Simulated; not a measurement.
# TeI, r2SCAN with spin-orbit coupling: a self-consistent calculation at fixed positions

Program: an electronic-structure code (development build), plane waves with its own PAW datasets. The cell is a known structure type with other elements put in, then strained and with its atoms displaced. It was generated, and needn't be a real material.

## Input

Lengths are in Å, energies in eV and positions fractional. Keys for the starting density, mixing and convergence are left out.

```yaml
crystal:
  lattice:
    - [-0.056708, 3.24567, 3.512376]
    - [3.355583, -0.031289, 3.486957]
    - [3.388895, 3.253563, -0.064601]
  atoms:
    - { symbol: Te, position: [0.232322, 0.273066, 0.251941] }
    - { symbol: I, position: [0.947529, 0.047899, 0.01566] }
kpoints:
  mp_grid: { grid: [5, 5, 5], shift: [0.5, 0.0, 0.5] }
magnetization:
  noncollinear: true
  spin_orbit: true
scf:
  occupations: { method: fermi_dirac }
hamiltonian:
  pseudopotentials: { kind: paw_fr }
  xc: r2scan
basis:
  ecutwfc: 500
```

## Result

- Free energy: -14497.4190 eV per cell, -7248.7095 eV per atom (its zero depends on the PAW datasets)
- Energy extrapolated to zero smearing: -14497.3840 eV per cell
- Valence electrons: 33
- k-points at the start of the run: 63
- Spin: spinor wavefunctions, with every site's spin moment under 0.01 μB

Electrons near each atom are the smooth valence density's integral over a sphere (radii in Å: Te 1.40, I 1.40). The spheres may overlap, only waves up to 11 Å⁻¹ are summed, and the values aren't ionic charges.

| Atom | Electrons |
|---|---|
| Te 1 | 14.07 |
| I 2 | 15.06 |

Long-wave Fourier components of the smooth valence density, as its integral over the cell times exp(-iG·r), in electrons:

| h k l | d, Å | Re | Im |
|---|---|---|---|
| 0 0 1 | 3.957 | 12.0 | -12.6 |
| 1 0 0 | 3.946 | 12.8 | -7.40 |
| 0 1 0 | 3.911 | 9.96 | -14.8 |
| 1 1 1 | 3.862 | 12.5 | 10.4 |
| 1 1 0 | 3.531 | 0.76 | 0.70 |
| 0 1 1 | 3.400 | 0.00 | -2.74 |
| 1 0 1 | 3.265 | 0.51 | 1.49 |
| 1 0 -1 | 2.482 | 15.4 | 4.46 |
| 1 2 1 | 2.418 | 15.0 | -4.39 |
| 0 1 -1 | 2.411 | 15.4 | -2.62 |
| 2 1 1 | 2.383 | 15.3 | 2.57 |
| 1 -1 0 | 2.364 | 13.6 | 6.56 |
| 1 1 2 | 2.346 | 15.0 | -1.75 |
| 1 1 -1 | 2.127 | 6.80 | -5.58 |

This state isn't known to be the ground state.
